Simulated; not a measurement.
# Y, r2SCAN: a self-consistent calculation at fixed positions

Program: an electronic-structure code (development build), plane waves with its own PAW datasets. The system is an isolated atom, molecule or cluster in a periodic box.

## Input

Lengths are in Å, energies in eV and positions fractional. Keys for the starting density, mixing and convergence are left out.

```yaml
crystal:
  lattice:
    - [8.992745, 0.0, 0.0]
    - [0.0, 11.361584, 0.0]
    - [0.0, 0.0, 9.406279]
  atoms:
    - { symbol: "Y", position: [0.135788, 0.415342, 0.917103] }
kpoints:
  mp_grid: { grid: [1, 1, 1], shift: [0.0, 0.0, 0.0] }
magnetization:
  spin_polarized: false
scf:
  occupations: { method: fermi_dirac, width: 0.0134 }
  lower_state_search: "off"
hamiltonian:
  pseudopotentials: { kind: paw }
  xc: r2scan
basis:
  ecutwfc: 500
```

## Result

- Free energy: -3854.9302 eV per cell, -3854.9302 eV per atom (its zero depends on the PAW datasets)
- Energy extrapolated to zero smearing: -3854.9204 eV per cell
- Valence electrons: 11
- k-points at the start of the run: 1
- Spin: not polarised

Electrons near each atom are the smooth valence density's integral over a sphere (radii in Å: Y 1.40). The spheres may overlap, only waves up to 11 Å⁻¹ are summed, and the values aren't ionic charges.

| Atom | Electrons |
|---|---|
| Y 1 | 8.65 |

Long-wave Fourier components of the smooth valence density, as its integral over the cell times exp(-iG·r), in electrons:

| h k l | d, Å | Re | Im |
|---|---|---|---|
| 0 1 0 | 11.362 | -8.79 | -5.17 |
| 0 0 1 | 9.406 | 8.49 | 4.87 |
| 1 0 0 | 8.993 | 6.36 | -7.29 |
| 0 1 1 | 7.245 | -4.54 | -7.96 |
| 0 1 -1 | 7.245 | -9.16 | -0.10 |
| 1 1 0 | 7.051 | -8.61 | 2.86 |
| 1 -1 0 | 7.051 | -1.67 | 8.92 |
| 1 0 1 | 6.500 | 8.25 | -2.85 |
| 1 0 -1 | 6.500 | 1.70 | -8.55 |
| 0 2 0 | 5.681 | 4.10 | 7.39 |
| 1 1 1 | 5.642 | -8.08 | -1.63 |
| 1 1 -1 | 5.642 | -5.49 | 6.15 |
| 1 -1 1 | 5.642 | -5.35 | 6.27 |
| 1 -1 -1 | 5.642 | 2.71 | 7.78 |

This state isn't known to be the ground state.
